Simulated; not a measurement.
# Co4Ge4Y3C3, r2SCAN: a self-consistent calculation at fixed positions

Program: an electronic-structure code (development build), plane waves with its own PAW datasets. The cell is a known structure type with other elements put in, at an estimated volume. It was generated, and needn't be a real material.

## Input

Lengths are in Å, energies in eV and positions fractional. Keys for the starting density, mixing and convergence are left out.

```yaml
crystal:
  lattice:
    - [0.0, 3.876604, 0.0]
    - [3.876604, 0.0, 0.0]
    - [1.938302, 1.938302, -13.965917]
  atoms:
    - { symbol: Co, position: [0.10105, 0.60105, 0.7979] }
    - { symbol: Co, position: [0.60105, 0.10105, 0.7979] }
    - { symbol: Co, position: [0.89895, 0.39895, 0.2021] }
    - { symbol: Co, position: [0.39895, 0.89895, 0.2021] }
    - { symbol: Ge, position: [0.1471, 0.1471, 0.7058] }
    - { symbol: Ge, position: [0.8529, 0.8529, 0.2942] }
    - { symbol: Ge, position: [0.5578, 0.5578, 0.8844] }
    - { symbol: Ge, position: [0.4422, 0.4422, 0.1156] }
    - { symbol: "Y", position: [0.0, 0.0, 0.0] }
    - { symbol: C, position: [0.2037, 0.2037, 0.5926] }
    - { symbol: C, position: [0.7963, 0.7963, 0.4074] }
    - { symbol: C, position: [0.5, 0.5, 0.0] }
    - { symbol: "Y", position: [0.29935, 0.29935, 0.4013] }
    - { symbol: "Y", position: [0.70065, 0.70065, 0.5987] }
kpoints:
  mp_grid: { grid: [5, 5, 2], shift: [0.5, 0.5, 0.5] }
magnetization:
  spin_polarized: false
scf:
  occupations: { method: fermi_dirac, width: 0.1273 }
  lower_state_search: "off"
hamiltonian:
  pseudopotentials: { kind: paw }
  xc: r2scan
basis:
  ecutwfc: 500
```

## Result

- Free energy: -50069.1855 eV per cell, -3576.3704 eV per atom (its zero depends on the PAW datasets)
- Energy extrapolated to zero smearing: -50069.0468 eV per cell
- Valence electrons: 169
- k-points at the start of the run: 15
- Spin: not polarised

Electrons near each atom are the smooth valence density's integral over a sphere (radii in Å: Co 1.39, Ge 1.40, Y 1.40, C 1.06). The spheres may overlap, only waves up to 11 Å⁻¹ are summed, and the values aren't ionic charges.

| Atom | Electrons |
|---|---|
| Co 1 | 17.03 |
| Co 2 | 17.03 |
| Co 3 | 17.03 |
| Co 4 | 17.03 |
| Ge 5 | 14.35 |
| Ge 6 | 14.35 |
| Ge 7 | 14.35 |
| Ge 8 | 14.35 |
| Y 9 | 8.72 |
| C 10 | 4.11 |
| C 11 | 4.11 |
| C 12 | 4.62 |
| Y 13 | 8.72 |
| Y 14 | 8.72 |

Long-wave Fourier components of the smooth valence density, as its integral over the cell times exp(-iG·r), in electrons:

| h k l | d, Å | Re | Im |
|---|---|---|---|
| 0 0 1 | 13.966 | 23.6 | 0.00 |
| 0 0 2 | 6.983 | -49.8 | 0.00 |
| 0 0 3 | 4.655 | -26.7 | 0.00 |
| 0 1 0 | 3.840 | -5.96 | 0.00 |
| 0 1 1 | 3.840 | -5.96 | 0.00 |
| 1 0 0 | 3.840 | -5.96 | 0.00 |
| 1 0 1 | 3.840 | -5.96 | 0.00 |
| 0 1 2 | 3.579 | -20.7 | 0.00 |
| 0 1 -1 | 3.579 | -20.7 | 0.00 |
| 1 0 2 | 3.579 | -20.7 | 0.00 |
| 1 0 -1 | 3.579 | -20.7 | 0.00 |
| 0 0 4 | 3.491 | 3.85 | 0.00 |
| 0 1 3 | 3.185 | 0.08 | 0.00 |
| 0 1 -2 | 3.185 | 0.08 | 0.00 |

This state isn't known to be the ground state.
